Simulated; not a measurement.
# O6Cr2, revPBE with spin-orbit coupling: a self-consistent calculation at fixed positions

Program: an electronic-structure code (development build), plane waves with its own PAW datasets. The cell matches entry 1535017 of the Crystallography Open Database, at 1.000 times its volume per atom.

## Input

Lengths are in Å, energies in eV and positions fractional. Keys for the starting density, mixing and convergence are left out.

```yaml
crystal:
  lattice:
    - [2.3945, 4.2785, 0.0]
    - [2.3945, -4.2785, 0.0]
    - [0.0, 0.0, -5.743]
  atoms:
    - { symbol: O, position: [0.142, 0.458, 0.75] }
    - { symbol: O, position: [0.458, 0.142, 0.25] }
    - { symbol: Cr, position: [0.9, 0.1, 0.75], spin: 3, spin_axis: [0.0, 0.0, -1.0] }
    - { symbol: Cr, position: [0.1, 0.9, 0.25], spin: 3, spin_axis: [0.0, 0.0, -1.0] }
    - { symbol: O, position: [0.883, 0.883, 0.0] }
    - { symbol: O, position: [0.883, 0.883, 0.5] }
    - { symbol: O, position: [0.658, 0.208, 0.75] }
    - { symbol: O, position: [0.208, 0.658, 0.25] }
kpoints:
  mp_grid: { grid: [4, 4, 3], shift: [0.0, 0.0, 0.5] }
magnetization:
  noncollinear: true
  spin_orbit: true
scf:
  occupations: { method: fermi_dirac }
hamiltonian:
  pseudopotentials: { kind: paw_fr }
  xc: revpbe
basis:
  ecutwfc: 420
```

## Result

- Free energy: -10170.0840 eV per cell, -1271.2605 eV per atom (its zero depends on the PAW datasets)
- Energy extrapolated to zero smearing: -10170.0838 eV per cell
- Valence electrons: 64
- k-points at the start of the run: 20
- Spin: spinor wavefunctions, with every site's spin moment under 0.01 μB

Electrons near each atom are the smooth valence density's integral over a sphere (radii in Å: O 0.95, Cr 1.40). The spheres may overlap, only waves up to 11 Å⁻¹ are summed, and the values aren't ionic charges.

| Atom | Electrons |
|---|---|
| O 1 | 5.77 |
| O 2 | 5.77 |
| Cr 3 | 17.06 |
| Cr 4 | 17.06 |
| O 5 | 5.74 |
| O 6 | 5.74 |
| O 7 | 5.76 |
| O 8 | 5.76 |

Long-wave Fourier components of the smooth valence density, as its integral over the cell times exp(-iG·r), in electrons:

| h k l | d, Å | Re | Im |
|---|---|---|---|
| 1 -1 0 | 4.279 | 3.15 | 0.00 |
| 0 1 0 | 4.179 | 22.0 | 0.95 |
| 1 0 0 | 4.179 | 22.0 | 0.95 |
| 1 -1 1 | 3.431 | -24.6 | 0.00 |
| 1 -1 -1 | 3.431 | 24.6 | 0.00 |
| 0 1 1 | 3.379 | 17.6 | -3.72 |
| 0 1 -1 | 3.379 | -17.6 | 3.72 |
| 1 0 1 | 3.379 | -17.6 | 3.72 |
| 1 0 -1 | 3.379 | 17.6 | -3.72 |
| 0 0 2 | 2.872 | -26.3 | 0.00 |
| 1 -2 0 | 2.451 | 5.95 | -13.5 |
| 2 -1 0 | 2.451 | 5.95 | 13.5 |
| 1 1 0 | 2.394 | 15.3 | 17.2 |
| 1 -1 2 | 2.384 | 12.7 | 0.00 |

This state isn't known to be the ground state.
